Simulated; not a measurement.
# SrHfSn3, r2SCAN: a self-consistent calculation at fixed positions

Program: an electronic-structure code (development build), plane waves with its own PAW datasets. The cell is disordered. It was generated, and needn't be a real material.

## Input

Lengths are in Å, energies in eV and positions fractional. Keys for the starting density, mixing and convergence are left out.

```yaml
crystal:
  lattice:
    - [5.073047, -0.139251, 0.604395]
    - [-0.418539, 4.902008, -0.066281]
    - [-0.772554, 0.355707, 5.047473]
  atoms:
    - { symbol: Sr, position: [0.192484, 0.140277, 0.996529] }
    - { symbol: Hf, position: [0.179502, 0.621484, 0.460632] }
    - { symbol: Sn, position: [0.719831, 0.744578, 0.737019] }
    - { symbol: Sn, position: [0.587408, 0.246348, 0.554678] }
    - { symbol: Sn, position: [0.672516, 0.868962, 0.222813] }
kpoints:
  mp_grid: { grid: [4, 4, 4], shift: [0.5, 0.5, 0.5] }
magnetization:
  spin_polarized: false
scf:
  occupations: { method: fermi_dirac }
  lower_state_search: "off"
hamiltonian:
  pseudopotentials: { kind: paw }
  xc: r2scan
basis:
  ecutwfc: 500
```

## Result

- Free energy: -37401.6058 eV per cell, -7480.3212 eV per atom (its zero depends on the PAW datasets)
- Energy extrapolated to zero smearing: -37401.5424 eV per cell
- Valence electrons: 78
- k-points at the start of the run: 32
- Spin: not polarised

Electrons near each atom are the smooth valence density's integral over a sphere (radii in Å: Sr 1.40, Hf 1.40, Sn 1.40). The spheres may overlap, only waves up to 11 Å⁻¹ are summed, and the values aren't ionic charges.

| Atom | Electrons |
|---|---|
| Sr 1 | 8.18 |
| Hf 2 | 23.88 |
| Sn 3 | 12.62 |
| Sn 4 | 12.53 |
| Sn 5 | 12.64 |

Long-wave Fourier components of the smooth valence density, as its integral over the cell times exp(-iG·r), in electrons:

| h k l | d, Å | Re | Im |
|---|---|---|---|
| 0 0 1 | 5.105 | -23.9 | -1.35 |
| 1 0 0 | 5.076 | -4.99 | 0.15 |
| 0 1 0 | 4.878 | -3.81 | 17.9 |
| 1 -1 0 | 3.730 | -5.33 | 7.57 |
| 1 0 -1 | 3.650 | 7.80 | 9.77 |
| 0 1 1 | 3.648 | 22.2 | -11.1 |
| 1 0 1 | 3.551 | -5.81 | 5.64 |
| 0 1 -1 | 3.417 | 13.6 | -4.67 |
| 1 1 0 | 3.337 | -9.43 | 21.2 |
| 1 -1 -1 | 3.118 | 14.1 | -7.95 |
| 1 -1 1 | 2.916 | 33.3 | 7.93 |
| 1 1 1 | 2.828 | -6.18 | -25.1 |
| 1 1 -1 | 2.760 | -16.5 | -24.1 |
| 0 0 2 | 2.552 | 9.03 | -0.50 |

This state isn't known to be the ground state.
